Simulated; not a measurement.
# PbF6Co, r2SCAN +U: a self-consistent calculation at fixed positions

Program: an electronic-structure code (development build), plane waves with its own PAW datasets. The cell is a known structure type with other elements put in, then strained and with its atoms displaced. It was generated, and needn't be a real material.

## Input

Lengths are in Å, energies in eV and positions fractional. Keys for the starting density, mixing and convergence are left out.

```yaml
crystal:
  lattice:
    - [2.600465, 4.516086, -0.003447]
    - [-2.625505, 4.530543, 0.006298]
    - [-0.000475, -3.014049, 4.722969]
  atoms:
    - { symbol: Pb, position: [0.493369, 0.409085, 0.488797] }
    - { symbol: F, position: [0.235757, 0.569391, 0.768571] }
    - { symbol: F, position: [0.931957, 0.229037, 0.778037] }
    - { symbol: F, position: [0.596021, 0.928502, 0.750674] }
    - { symbol: F, position: [0.748478, 0.347654, 0.201] }
    - { symbol: F, position: [0.019107, 0.748097, 0.215601] }
    - { symbol: F, position: [0.403127, 0.075199, 0.259741] }
    - { symbol: Co, position: [0.00566, 0.0176, 0.004244] }
kpoints:
  mp_grid: { grid: [4, 4, 4], shift: [0.5, 0.5, 0.5] }
magnetization:
  spin_polarized: true
scf:
  occupations: { method: fermi_dirac }
hamiltonian:
  pseudopotentials: { kind: paw }
  xc: r2scan
  hubbard:
    projectors: all-electron-ortho-atomic
    sites: [{ species: Co, l: d, u_eff: 3.62 }]
basis:
  ecutwfc: 500
```

## Result

- Free energy: -21906.9532 eV per cell, -2738.3692 eV per atom (its zero depends on the PAW datasets)
- Energy extrapolated to zero smearing: -21906.9450 eV per cell
- Valence electrons: 73
- k-points at the start of the run: 32
- Spin: collinear
- Total spin moment of the cell: about 3.0 μB

Electrons near each atom are the smooth valence density's integral over a sphere (radii in Å: Pb 1.40, F 0.96, Co 1.39). The spheres may overlap, only waves up to 11 Å⁻¹ are summed, and the values aren't ionic charges. The spin moments are the program's own, from other spheres that don't overlap.

| Atom | Electrons | Spin moment, μB |
|---|---|---|
| Pb 1 | 12.27 | 0.00 |
| F 2 | 6.68 | 0.02 |
| F 3 | 6.75 | 0.04 |
| F 4 | 6.64 | 0.03 |
| F 5 | 6.73 | 0.03 |
| F 6 | 6.63 | 0.03 |
| F 7 | 6.90 | 0.02 |
| Co 8 | 16.84 | 2.54 |

Eigenvalues of the Hubbard occupation matrices (spin up; spin down):

- Co 8 3d: 0.97 0.98 1.00 1.00 1.00; 0.04 0.09 0.11 0.94 0.98

Long-wave Fourier components of the smooth valence density, as its integral over the cell times exp(-iG·r), in electrons:

| h k l | d, Å | Re | Im |
|---|---|---|---|
| 0 0 1 | 4.724 | 9.20 | -0.71 |
| 0 1 0 | 4.325 | 8.55 | -9.20 |
| 1 1 -1 | 4.308 | 8.36 | -6.23 |
| 1 0 0 | 4.298 | 6.65 | 1.02 |
| 0 1 -1 | 3.814 | 20.2 | 3.43 |
| 1 1 0 | 3.814 | 19.6 | 6.41 |
| 1 0 -1 | 3.812 | 23.3 | 1.30 |
| 0 1 1 | 2.797 | 15.0 | 0.74 |
| 1 1 -2 | 2.788 | 19.0 | 1.02 |
| 1 0 1 | 2.783 | 22.4 | 1.54 |
| 1 2 -1 | 2.618 | 2.08 | -0.36 |
| 1 -1 0 | 2.613 | 3.41 | -1.20 |
| 2 1 -1 | 2.606 | -0.74 | -1.90 |
| 1 0 -2 | 2.404 | 1.06 | 1.05 |

This state isn't known to be the ground state.
